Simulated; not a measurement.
# Cl4, a composed functional: a self-consistent calculation at fixed positions

Program: an electronic-structure code (development build), plane waves with its own PAW datasets. The cell is a known structure type with other elements put in, then strained and with its atoms displaced. It was generated, and needn't be a real material.

## Input

Lengths are in Å, energies in eV and positions fractional. Keys for the starting density, mixing and convergence are left out.

```yaml
crystal:
  lattice:
    - [0.04436, 4.151535, -0.026752]
    - [7.961238, -1.993237, 0.112849]
    - [-0.104068, 0.052071, -8.150839]
  atoms:
    - { symbol: Cl, position: [0.137225, 0.002095, 0.888709] }
    - { symbol: Cl, position: [0.361683, 0.99225, 0.386607] }
    - { symbol: Cl, position: [0.872539, 0.997637, 0.114852] }
    - { symbol: Cl, position: [0.639699, 0.99805, 0.606623] }
kpoints:
  mp_grid: { grid: [5, 3, 3], shift: [0.0, 0.5, 0.0] }
magnetization:
  spin_polarized: false
scf:
  occupations: { method: cold, width: 0.2276 }
  lower_state_search: "off"
hamiltonian:
  pseudopotentials: { kind: paw }
  xc: { exchange: { slater: 0.3, rpbe: 0.7 }, correlation: lyp }
basis:
  ecutwfc: 420
```

## Result

- Free energy: -4269.0817 eV per cell, -1067.2704 eV per atom (its zero depends on the PAW datasets)
- Energy extrapolated to zero smearing: -4269.0817 eV per cell
- Valence electrons: 28
- k-points at the start of the run: 23
- Spin: not polarised

Electrons near each atom are the smooth valence density's integral over a sphere (radii in Å: Cl 1.28). The spheres may overlap, only waves up to 11 Å⁻¹ are summed, and the values aren't ionic charges.

| Atom | Electrons |
|---|---|
| Cl 1 | 6.05 |
| Cl 2 | 6.05 |
| Cl 3 | 6.05 |
| Cl 4 | 6.05 |

Long-wave Fourier components of the smooth valence density, as its integral over the cell times exp(-iG·r), in electrons:

| h k l | d, Å | Re | Im |
|---|---|---|---|
| 0 0 1 | 8.148 | -0.15 | -0.31 |
| 0 1 0 | 7.980 | 25.1 | 0.39 |
| 0 1 -1 | 5.775 | -0.37 | 0.02 |
| 0 1 1 | 5.630 | 0.10 | -0.53 |
| 0 0 2 | 4.074 | 3.21 | 0.04 |
| 1 0 0 | 4.038 | 0.28 | -0.17 |
| 1 -1 0 | 3.996 | 0.25 | 0.01 |
| 0 2 0 | 3.990 | 18.1 | 0.57 |
| 0 1 -2 | 3.667 | 2.98 | 0.01 |
| 1 0 1 | 3.627 | 8.37 | -0.35 |
| 0 2 -1 | 3.620 | -0.43 | -0.18 |
| 1 -1 1 | 3.615 | 8.51 | -0.36 |
| 1 0 -1 | 3.609 | 8.45 | -0.22 |
| 0 1 2 | 3.592 | 2.85 | 0.08 |

This state isn't known to be the ground state.
